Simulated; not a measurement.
# Ir3Hf, PBE: a self-consistent calculation at fixed positions

Program: an electronic-structure code (development build), plane waves with its own PAW datasets. The cell matches entry 1537853 of the Crystallography Open Database, at 0.965 times its volume per atom.

## Input

Lengths are in Å, energies in eV and positions fractional. Keys for the starting density, mixing and convergence are left out.

```yaml
crystal:
  lattice:
    - [3.887846, 0.0, 0.0]
    - [0.0, 3.887846, 0.0]
    - [0.0, 0.0, 3.887846]
  atoms:
    - { symbol: Ir, position: [0.0, 0.5, 0.5] }
    - { symbol: Ir, position: [0.5, 0.0, 0.5] }
    - { symbol: Ir, position: [0.5, 0.5, 0.0] }
    - { symbol: Hf, position: [0.0, 0.0, 0.0] }
kpoints:
  mp_grid: { grid: [5, 5, 5], shift: [0.0, 0.0, 0.0] }
magnetization:
  spin_polarized: false
scf:
  occupations: { method: fermi_dirac, width: 0.0414 }
  lower_state_search: "off"
hamiltonian:
  pseudopotentials: { kind: paw }
  xc: pbe
basis:
  ecutwfc: 420
```

## Result

- Free energy: -51530.1866 eV per cell, -12882.5466 eV per atom (its zero depends on the PAW datasets)
- Energy extrapolated to zero smearing: -51530.1798 eV per cell
- Valence electrons: 77
- k-points at the start of the run: 10
- Spin: not polarised

Electrons near each atom are the smooth valence density's integral over a sphere (radii in Å: Ir 1.40, Hf 1.40). The spheres may overlap, only waves up to 11 Å⁻¹ are summed, and the values aren't ionic charges.

| Atom | Electrons |
|---|---|
| Ir 1 | 16.27 |
| Ir 2 | 16.27 |
| Ir 3 | 16.27 |
| Hf 4 | 24.48 |

Long-wave Fourier components of the smooth valence density, as its integral over the cell times exp(-iG·r), in electrons:

| h k l | d, Å | Re | Im |
|---|---|---|---|
| 0 0 1 | 3.888 | 7.92 | 0.00 |
| 0 1 0 | 3.888 | 7.92 | 0.00 |
| 1 0 0 | 3.888 | 7.92 | 0.00 |
| 0 1 1 | 2.749 | 7.30 | 0.00 |
| 0 1 -1 | 2.749 | 7.30 | 0.00 |
| 1 0 1 | 2.749 | 7.30 | 0.00 |
| 1 0 -1 | 2.749 | 7.30 | 0.00 |
| 1 1 0 | 2.749 | 7.30 | 0.00 |
| 1 -1 0 | 2.749 | 7.30 | 0.00 |
| 1 1 1 | 2.245 | 34.3 | 0.00 |
| 1 1 -1 | 2.245 | 34.3 | 0.00 |
| 1 -1 1 | 2.245 | 34.3 | 0.00 |
| 1 -1 -1 | 2.245 | 34.3 | 0.00 |
| 0 0 2 | 1.944 | 27.8 | 0.00 |

This state isn't known to be the ground state.
